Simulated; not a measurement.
# La2RhO4, r2SCAN: a self-consistent calculation at fixed positions

Program: an electronic-structure code (development build), plane waves with its own PAW datasets. The cell is a known structure type with other elements put in, at an estimated volume. It was generated, and needn't be a real material.

## Input

Lengths are in Å, energies in eV and positions fractional. Keys for the starting density, mixing and convergence are left out.

```yaml
crystal:
  lattice:
    - [0.0, 3.85530061, 0.0]
    - [3.85530061, 0.0, 0.0]
    - [1.9276508, 1.9276508, -6.30061253]
  atoms:
    - { symbol: La, position: [0.3614, 0.3614, 0.2772] }
    - { symbol: La, position: [0.6386, 0.6386, 0.7228] }
    - { symbol: Rh, position: [0.0, 0.0, 0.0] }
    - { symbol: O, position: [0.5, 0.0, 0.0] }
    - { symbol: O, position: [0.0, 0.5, 0.0] }
    - { symbol: O, position: [0.177, 0.177, 0.646] }
    - { symbol: O, position: [0.823, 0.823, 0.354] }
kpoints:
  mp_grid: { grid: [5, 5, 3], shift: [0.5, 0.5, 0.0] }
magnetization:
  spin_polarized: false
scf:
  occupations: { method: fermi_dirac }
  lower_state_search: "off"
hamiltonian:
  pseudopotentials: { kind: paw }
  xc: r2scan
basis:
  ecutwfc: 500
```

## Result

- Free energy: -21226.3696 eV per cell, -3032.3385 eV per atom (its zero depends on the PAW datasets)
- Energy extrapolated to zero smearing: -21226.3173 eV per cell
- Valence electrons: 63
- k-points at the start of the run: 24
- Spin: not polarised

Electrons near each atom are the smooth valence density's integral over a sphere (radii in Å: La 1.40, Rh 1.40, O 0.95). The spheres may overlap, only waves up to 11 Å⁻¹ are summed, and the values aren't ionic charges.

| Atom | Electrons |
|---|---|
| La 1 | 8.23 |
| La 2 | 8.23 |
| Rh 3 | 17.19 |
| O 4 | 5.87 |
| O 5 | 5.87 |
| O 6 | 5.66 |
| O 7 | 5.66 |

Long-wave Fourier components of the smooth valence density, as its integral over the cell times exp(-iG·r), in electrons:

| h k l | d, Å | Re | Im |
|---|---|---|---|
| 0 0 1 | 6.301 | 16.7 | 0.00 |
| 0 1 0 | 3.687 | 9.79 | 0.00 |
| 1 0 0 | 3.687 | 9.79 | 0.00 |
| 1 0 1 | 3.687 | 9.79 | 0.00 |
| 0 1 1 | 3.687 | 9.79 | 0.00 |
| 0 0 2 | 3.150 | 9.76 | 0.00 |
| 0 1 2 | 2.840 | 7.88 | 0.00 |
| 0 1 -1 | 2.840 | 7.88 | 0.00 |
| 1 0 2 | 2.840 | 7.88 | 0.00 |
| 1 0 -1 | 2.840 | 7.88 | 0.00 |
| 1 1 1 | 2.726 | 16.7 | 0.00 |
| 1 -1 0 | 2.726 | 16.7 | 0.00 |
| 1 1 2 | 2.502 | -4.67 | 0.00 |
| 1 1 0 | 2.502 | -4.67 | 0.00 |

This state isn't known to be the ground state.
